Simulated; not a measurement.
# C4BN2OH11, a composed functional: a self-consistent calculation at fixed positions

Program: an electronic-structure code (development build), plane waves with its own PAW datasets. The system is an isolated atom, molecule or cluster in a periodic box.

## Input

Lengths are in Å, energies in eV and positions fractional. Keys for the starting density, mixing and convergence are left out.

```yaml
crystal:
  lattice:
    - [15.46596, 0.0, 0.0]
    - [0.0, 14.52091, 0.0]
    - [0.0, 0.0, 15.026599]
  atoms:
    - { symbol: C, position: [0.543473527, 0.457169519, 0.415354046] }
    - { symbol: C, position: [0.604735331, 0.461459982, 0.485014334] }
    - { symbol: C, position: [0.593403252, 0.432234366, 0.565578853] }
    - { symbol: C, position: [0.50452564, 0.398220754, 0.591610106] }
    - { symbol: B, position: [0.437797529, 0.48814259, 0.599094] }
    - { symbol: "N", position: [0.346591596, 0.478044327, 0.563382082] }
    - { symbol: O, position: [0.472548735, 0.578562359, 0.621685345] }
    - { symbol: "N", position: [0.451509553, 0.64437547, 0.564180591] }
    - { symbol: H, position: [0.501371009, 0.385497667, 0.411401666] }
    - { symbol: H, position: [0.496296657, 0.519227467, 0.431240264] }
    - { symbol: H, position: [0.564645762, 0.471524256, 0.343656728] }
    - { symbol: H, position: [0.666105964, 0.486834797, 0.461996731] }
    - { symbol: H, position: [0.647828226, 0.443358608, 0.61740416] }
    - { symbol: H, position: [0.503519411, 0.365212964, 0.656343272] }
    - { symbol: H, position: [0.478881726, 0.35562453, 0.547739527] }
    - { symbol: H, position: [0.333894036, 0.397991587, 0.561829153] }
    - { symbol: H, position: [0.345487419, 0.502994501, 0.508203491] }
    - { symbol: H, position: [0.388949361, 0.640188264, 0.558430738] }
    - { symbol: H, position: [0.479114837, 0.634030008, 0.49778099] }
kpoints:
  mp_grid: { grid: [1, 1, 1], shift: [0.0, 0.0, 0.0] }
magnetization:
  spin_polarized: false
scf:
  occupations: { method: fixed }
  lower_state_search: "off"
hamiltonian:
  pseudopotentials: { kind: paw }
  xc: { exchange: r2scan, correlation: pbesol }
basis:
  ecutwfc: 500
```

## Result

- Free energy: -2684.9871 eV per cell, -141.3151 eV per atom (its zero depends on the PAW datasets)
- Valence electrons: 46
- k-points at the start of the run: 1
- Spin: not polarised

Electrons near each atom are the smooth valence density's integral over a sphere (radii in Å: C 1.06, B 1.15, N 1.02, O 0.95, H 0.66). The spheres may overlap, only waves up to 11 Å⁻¹ are summed, and the values aren't ionic charges.

| Atom | Electrons |
|---|---|
| C 1 | 4.52 |
| C 2 | 4.91 |
| C 3 | 4.65 |
| C 4 | 4.71 |
| B 5 | 3.81 |
| N 6 | 5.41 |
| O 7 | 6.07 |
| N 8 | 5.68 |
| H 9 | 0.74 |
| H 10 | 0.79 |
| H 11 | 0.82 |
| H 12 | 0.91 |
| H 13 | 0.80 |
| H 14 | 0.89 |
| H 15 | 1.03 |
| H 16 | 0.72 |
| H 17 | 1.20 |
| H 18 | 1.08 |
| H 19 | 0.85 |

Long-wave Fourier components of the smooth valence density, as its integral over the cell times exp(-iG·r), in electrons:

| h k l | d, Å | Re | Im |
|---|---|---|---|
| 1 0 0 | 15.466 | -38.8 | -2.34 |
| 0 0 1 | 15.027 | -39.0 | 11.7 |
| 0 1 0 | 14.521 | -39.1 | -1.71 |
| 1 0 1 | 10.777 | 36.4 | -7.88 |
| 1 0 -1 | 10.777 | 28.7 | 11.9 |
| 1 1 0 | 10.586 | 35.7 | 2.34 |
| 1 -1 0 | 10.586 | 29.2 | 0.78 |
| 0 1 1 | 10.442 | 31.8 | -7.77 |
| 0 1 -1 | 10.442 | 34.5 | 10.7 |
| 1 1 1 | 8.654 | -31.9 | 6.48 |
| 1 1 -1 | 8.654 | -28.1 | -10.4 |
| 1 -1 1 | 8.654 | -29.4 | 6.16 |
| 1 -1 -1 | 8.654 | -19.5 | -7.53 |
| 2 0 0 | 7.733 | 22.6 | 2.25 |

This state isn't known to be the ground state.
